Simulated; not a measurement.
# Fe2Ru2AgO2In, a composed functional: a self-consistent calculation at fixed positions

Program: an electronic-structure code (development build), plane waves with its own PAW datasets. The cell is a stack of two films. It was generated, and needn't be a real material.

## Input

Lengths are in Å, energies in eV and positions fractional. Keys for the starting density, mixing and convergence are left out.

```yaml
crystal:
  lattice:
    - [3.084619, 0.004017, 0.026383]
    - [0.823887, 2.854261, 0.019115]
    - [0.11051, 0.054571, 12.890177]
  atoms:
    - { symbol: Fe, position: [0.128669, 0.288188, 0.164856] }
    - { symbol: Fe, position: [0.177239, 0.251898, 0.367229] }
    - { symbol: Ru, position: [0.669206, 0.772797, 0.054156] }
    - { symbol: Ru, position: [0.665038, 0.788434, 0.264176] }
    - { symbol: Ag, position: [0.318979, 0.166173, 0.879034] }
    - { symbol: O, position: [0.650693, 0.459352, 0.536331] }
    - { symbol: O, position: [0.258006, 0.178056, 0.714417] }
    - { symbol: In, position: [0.949093, 0.872747, 0.628394] }
kpoints:
  mp_grid: { grid: [6, 6, 2], shift: [0.5, 0.0, 0.0] }
magnetization:
  spin_polarized: false
scf:
  occupations: { method: fermi_dirac, width: 0.0246 }
  lower_state_search: "off"
hamiltonian:
  pseudopotentials: { kind: paw }
  xc: { exchange: { b88: 0.55, slater: 0.45 }, correlation: pbesol }
total_charge: -1
basis:
  ecutwfc: 420
```

## Result

- Free energy: -34692.5332 eV per cell, -4336.5667 eV per atom (its zero depends on the PAW datasets)
- Energy extrapolated to zero smearing: -34692.5234 eV per cell
- Valence electrons: 109
- k-points at the start of the run: 36
- Spin: not polarised

Electrons near each atom are the smooth valence density's integral over a sphere (radii in Å: Fe 1.40, Ru 1.40, Ag 1.40, O 0.95, In 1.40). The spheres may overlap, only waves up to 11 Å⁻¹ are summed, and the values aren't ionic charges.

| Atom | Electrons |
|---|---|
| Fe 1 | 16.79 |
| Fe 2 | 15.96 |
| Ru 3 | 15.24 |
| Ru 4 | 15.81 |
| Ag 5 | 18.14 |
| O 6 | 5.62 |
| O 7 | 5.76 |
| In 8 | 12.08 |

Long-wave Fourier components of the smooth valence density, as its integral over the cell times exp(-iG·r), in electrons:

| h k l | d, Å | Re | Im |
|---|---|---|---|
| 0 0 1 | 12.888 | 8.43 | -16.8 |
| 0 0 2 | 6.444 | -11.0 | -3.64 |
| 0 0 3 | 4.296 | 3.50 | 10.2 |
| 0 0 4 | 3.222 | -21.8 | -3.99 |
| 1 0 0 | 2.962 | 2.37 | -11.7 |
| 1 0 1 | 2.896 | -3.40 | -6.11 |
| 1 0 -1 | 2.878 | -14.9 | 0.82 |
| 0 1 0 | 2.853 | 9.54 | -14.2 |
| 0 1 1 | 2.791 | 6.17 | 8.68 |
| 0 1 -1 | 2.781 | 2.53 | -7.95 |
| 1 0 2 | 2.706 | 13.1 | -0.70 |
| 1 0 -2 | 2.677 | -23.9 | 19.4 |
| 0 1 2 | 2.617 | 12.8 | 9.79 |
| 0 1 -2 | 2.601 | -22.4 | 2.37 |

This state isn't known to be the ground state.
